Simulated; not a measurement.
# LiCaO2, PBE: a self-consistent calculation at fixed positions

Program: an electronic-structure code (development build), plane waves with its own PAW datasets. The cell is a known structure type with other elements put in, at an estimated volume. It was generated, and needn't be a real material.

## Input

Lengths are in Å, energies in eV and positions fractional. Keys for the starting density, mixing and convergence are left out.

```yaml
crystal:
  lattice:
    - [1.60518, 2.780252, 0.0]
    - [-1.60518, 2.780252, 0.0]
    - [0.0, -1.853501, 5.341709]
  atoms:
    - { symbol: Li, position: [0.0, 0.0, 0.0] }
    - { symbol: Ca, position: [0.5, 0.5, 0.5] }
    - { symbol: O, position: [0.2397, 0.2397, 0.7191] }
    - { symbol: O, position: [0.7603, 0.7603, 0.2809] }
kpoints:
  mp_grid: { grid: [7, 7, 4], shift: [0.5, 0.5, 0.5] }
magnetization:
  spin_polarized: false
scf:
  occupations: { method: fermi_dirac, width: 0.0518 }
  lower_state_search: "off"
hamiltonian:
  pseudopotentials: { kind: paw }
  xc: pbe
basis:
  ecutwfc: 420
```

## Result

- Free energy: -3158.4506 eV per cell, -789.6127 eV per atom (its zero depends on the PAW datasets)
- Energy extrapolated to zero smearing: -3158.4251 eV per cell
- Valence electrons: 25
- k-points at the start of the run: 56
- Spin: not polarised

Electrons near each atom are the smooth valence density's integral over a sphere (radii in Å: Li 1.40, Ca 1.40, O 0.95). The spheres may overlap, only waves up to 11 Å⁻¹ are summed, and the values aren't ionic charges.

| Atom | Electrons |
|---|---|
| Li 1 | 2.60 |
| Ca 2 | 9.13 |
| O 3 | 5.58 |
| O 4 | 5.58 |

Long-wave Fourier components of the smooth valence density, as its integral over the cell times exp(-iG·r), in electrons:

| h k l | d, Å | Re | Im |
|---|---|---|---|
| 0 0 1 | 5.342 | -7.79 | 0.00 |
| 1 1 -1 | 2.739 | -2.97 | 0.00 |
| 0 1 0 | 2.739 | -2.97 | 0.00 |
| 1 0 0 | 2.739 | -2.97 | 0.00 |
| 0 0 2 | 2.671 | -0.76 | 0.00 |
| 0 1 -1 | 2.627 | -1.30 | 0.00 |
| 1 0 -1 | 2.627 | -1.30 | 0.00 |
| 1 1 0 | 2.627 | -1.30 | 0.00 |
| 0 1 1 | 2.284 | 12.8 | 0.00 |
| 1 0 1 | 2.284 | 12.8 | 0.00 |
| 1 1 -2 | 2.284 | 12.8 | 0.00 |
| 0 1 -2 | 2.100 | -0.29 | 0.00 |
| 1 0 -2 | 2.100 | -0.29 | 0.00 |
| 1 1 1 | 2.100 | -0.29 | 0.00 |

This state isn't known to be the ground state.
